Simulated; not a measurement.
# NbP6Li2, revPBE: a self-consistent calculation at fixed positions

Program: an electronic-structure code (development build), plane waves with its own PAW datasets. The cell is a known structure type with other elements put in, at an estimated volume. It was generated, and needn't be a real material.

## Input

Lengths are in Å, energies in eV and positions fractional. Keys for the starting density, mixing and convergence are left out.

```yaml
crystal:
  lattice:
    - [2.78690823, 4.82706581, 0.0]
    - [-2.78690823, 4.82706581, 0.0]
    - [0.0, 0.0, 5.18503837]
  atoms:
    - { symbol: Nb, position: [0.0, 0.0, 0.0] }
    - { symbol: P, position: [0.329, 0.671, 0.259] }
    - { symbol: P, position: [0.0, 0.329, 0.259] }
    - { symbol: P, position: [0.671, 0.0, 0.259] }
    - { symbol: P, position: [0.0, 0.671, 0.741] }
    - { symbol: P, position: [0.671, 0.329, 0.741] }
    - { symbol: P, position: [0.329, 0.0, 0.741] }
    - { symbol: Li, position: [0.3333, 0.3334, 0.5] }
    - { symbol: Li, position: [0.6667, 0.6666, 0.5] }
kpoints:
  mp_grid: { grid: [4, 4, 4], shift: [0.0, 0.0, 0.5] }
magnetization:
  spin_polarized: false
scf:
  occupations: { method: cold, width: 0.1424 }
hamiltonian:
  pseudopotentials: { kind: paw }
  xc: revpbe
basis:
  ecutwfc: 420
```

## Result

- Free energy: -9509.1510 eV per cell, -1056.5723 eV per atom (its zero depends on the PAW datasets)
- Energy extrapolated to zero smearing: -9509.1474 eV per cell
- Valence electrons: 49
- k-points at the start of the run: 20
- Spin: not polarised

Electrons near each atom are the smooth valence density's integral over a sphere (radii in Å: Nb 1.40, P 1.39, Li 1.40). The spheres may overlap, only waves up to 11 Å⁻¹ are summed, and the values aren't ionic charges.

| Atom | Electrons |
|---|---|
| Nb 1 | 12.43 |
| P 2 | 4.42 |
| P 3 | 4.42 |
| P 4 | 4.42 |
| P 5 | 4.42 |
| P 6 | 4.42 |
| P 7 | 4.42 |
| Li 8 | 4.07 |
| Li 9 | 4.07 |

Long-wave Fourier components of the smooth valence density, as its integral over the cell times exp(-iG·r), in electrons:

| h k l | d, Å | Re | Im |
|---|---|---|---|
| 0 0 1 | 5.185 | 4.09 | 0.00 |
| 0 1 0 | 4.827 | 7.83 | 0.00 |
| 1 0 0 | 4.827 | 7.84 | 0.00 |
| 1 1 0 | 4.827 | 7.84 | 0.00 |
| 0 1 1 | 3.533 | 10.2 | 0.00 |
| 0 1 -1 | 3.533 | 10.2 | 0.00 |
| 1 0 1 | 3.533 | 10.2 | 0.00 |
| 1 0 -1 | 3.533 | 10.2 | 0.00 |
| 1 1 1 | 3.533 | 10.2 | 0.00 |
| 1 1 -1 | 3.533 | 10.2 | 0.00 |
| 1 2 0 | 2.787 | 5.71 | 0.00 |
| 1 -1 0 | 2.787 | 5.71 | 0.00 |
| 2 1 0 | 2.787 | 5.71 | 0.00 |
| 0 0 2 | 2.592 | 2.34 | 0.00 |

This state isn't known to be the ground state.
